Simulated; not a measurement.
# MgRh6As4, PBE: a self-consistent calculation at fixed positions

Program: an electronic-structure code (development build), plane waves with its own PAW datasets. The cell is a slab in vacuum. It was generated, and needn't be a real material.

## Input

Lengths are in Å, energies in eV and positions fractional. Keys for the starting density, mixing and convergence are left out.

```yaml
crystal:
  lattice:
    - [7.035088, 0.0, 0.0]
    - [3.63359, -6.281067, 0.0]
    - [0.0, 0.0, 16.99432203]
  atoms:
    - { symbol: Mg, position: [0.009705, 0.002735, 0.45078929] }
    - { symbol: Rh, position: [0.926812, 0.529878, 0.44523997] }
    - { symbol: Rh, position: [0.520411, 0.900765, 0.44619532] }
    - { symbol: Rh, position: [0.551703, 0.535749, 0.4484698] }
    - { symbol: Rh, position: [0.663769, 0.18536, 0.55817644] }
    - { symbol: Rh, position: [0.227891, 0.588125, 0.54956042] }
    - { symbol: Rh, position: [0.220924, 0.167931, 0.54206007] }
    - { symbol: As, position: [0.375029, 0.320667, 0.44182356] }
    - { symbol: As, position: [0.366954, 0.782413, 0.5336475] }
    - { symbol: As, position: [0.74852, 0.432393, 0.54499458] }
    - { symbol: As, position: [0.821411, 0.766286, 0.5312352] }
kpoints:
  mp_grid: { grid: [3, 3, 1], shift: [0.5, 0.5, 0.0] }
magnetization:
  spin_polarized: false
scf:
  occupations: { method: fermi_dirac }
hamiltonian:
  pseudopotentials: { kind: paw }
  xc: pbe
basis:
  ecutwfc: 420
```

## Result

- Free energy: -59758.9014 eV per cell, -5432.6274 eV per atom (its zero depends on the PAW datasets)
- Energy extrapolated to zero smearing: -59758.7686 eV per cell
- Valence electrons: 172
- k-points at the start of the run: 5
- Spin: not polarised

Electrons near each atom are the smooth valence density's integral over a sphere (radii in Å: Mg 1.40, Rh 1.40, As 1.40). The spheres may overlap, only waves up to 11 Å⁻¹ are summed, and the values aren't ionic charges.

| Atom | Electrons |
|---|---|
| Mg 1 | 8.81 |
| Rh 2 | 16.60 |
| Rh 3 | 16.53 |
| Rh 4 | 17.08 |
| Rh 5 | 16.33 |
| Rh 6 | 16.57 |
| Rh 7 | 16.18 |
| As 8 | 14.20 |
| As 9 | 15.29 |
| As 10 | 15.15 |
| As 11 | 14.70 |

Long-wave Fourier components of the smooth valence density, as its integral over the cell times exp(-iG·r), in electrons:

| h k l | d, Å | Re | Im |
|---|---|---|---|
| 0 0 1 | 16.994 | -161 | 0.84 |
| 0 0 2 | 8.497 | 132 | -2.24 |
| 0 1 0 | 6.281 | -21.9 | 4.65 |
| 1 1 0 | 6.186 | -5.25 | -6.83 |
| 1 0 0 | 6.090 | -22.7 | 2.13 |
| 0 1 1 | 5.891 | 23.0 | -2.59 |
| 0 1 -1 | 5.891 | 17.6 | -7.79 |
| 1 1 1 | 5.813 | 1.27 | 14.2 |
| 1 1 -1 | 5.813 | 8.62 | -0.14 |
| 1 0 1 | 5.733 | 21.6 | 1.65 |
| 1 0 -1 | 5.733 | 20.2 | -5.32 |
| 0 0 3 | 5.665 | -91.3 | 4.44 |
| 0 1 2 | 5.051 | -20.4 | 2.15 |
| 0 1 -2 | 5.051 | -11.3 | 11.1 |

This state isn't known to be the ground state.
